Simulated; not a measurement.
# Sn4P4, PBE: a self-consistent calculation at fixed positions

Program: an electronic-structure code (development build), plane waves with its own PAW datasets. The cell is disordered. It was generated, and needn't be a real material.

## Input

Lengths are in Å, energies in eV and positions fractional. Keys for the starting density, mixing and convergence are left out.

```yaml
crystal:
  lattice:
    - [6.682643, -1.457654, 0.208992]
    - [-0.407212, 5.238269, 1.208987]
    - [1.953991, 0.025372, 5.934449]
  atoms:
    - { symbol: Sn, position: [0.450582, 0.895984, 0.645533] }
    - { symbol: Sn, position: [0.23111, 0.636659, 0.330788] }
    - { symbol: Sn, position: [0.86065, 0.13661, 0.768893] }
    - { symbol: Sn, position: [0.491605, 0.26859, 0.14041] }
    - { symbol: P, position: [0.904769, 0.314347, 0.193435] }
    - { symbol: P, position: [0.77303, 0.632902, 0.648106] }
    - { symbol: P, position: [0.136694, 0.017781, 0.011018] }
    - { symbol: P, position: [0.699216, 0.746456, 0.247136] }
kpoints:
  mp_grid: { grid: [3, 4, 3], shift: [0.5, 0.5, 0.0] }
magnetization:
  spin_polarized: false
scf:
  occupations: { method: fermi_dirac }
  lower_state_search: "off"
hamiltonian:
  pseudopotentials: { kind: paw }
  xc: pbe
basis:
  ecutwfc: 420
```

## Result

- Free energy: -27116.2613 eV per cell, -3389.5327 eV per atom (its zero depends on the PAW datasets)
- Energy extrapolated to zero smearing: -27116.1871 eV per cell
- Valence electrons: 76
- k-points at the start of the run: 18
- Spin: not polarised

Electrons near each atom are the smooth valence density's integral over a sphere (radii in Å: Sn 1.40, P 1.39). The spheres may overlap, only waves up to 11 Å⁻¹ are summed, and the values aren't ionic charges.

| Atom | Electrons |
|---|---|
| Sn 1 | 12.08 |
| Sn 2 | 12.13 |
| Sn 3 | 12.12 |
| Sn 4 | 12.14 |
| P 5 | 4.10 |
| P 6 | 4.16 |
| P 7 | 4.19 |
| P 8 | 4.19 |

Long-wave Fourier components of the smooth valence density, as its integral over the cell times exp(-iG·r), in electrons:

| h k l | d, Å | Re | Im |
|---|---|---|---|
| 1 0 0 | 6.004 | -9.05 | -0.17 |
| 0 0 1 | 5.592 | -1.13 | -2.83 |
| 1 0 1 | 5.321 | -11.4 | 9.06 |
| 0 1 0 | 4.923 | 7.15 | -1.84 |
| 1 -1 0 | 4.754 | -14.3 | 7.66 |
| 0 1 1 | 4.453 | 2.45 | 1.68 |
| 1 -1 1 | 3.660 | -0.67 | -11.5 |
| 1 -1 -1 | 3.585 | 20.9 | -7.12 |
| 1 1 1 | 3.569 | 21.1 | 4.41 |
| 1 0 -1 | 3.448 | 13.1 | -0.12 |
| 1 1 0 | 3.266 | 8.05 | 2.57 |
| 2 0 1 | 3.259 | -7.37 | 1.89 |
| 0 1 -1 | 3.227 | 0.62 | -30.5 |
| 2 -1 0 | 3.120 | 1.69 | 20.1 |

This state isn't known to be the ground state.
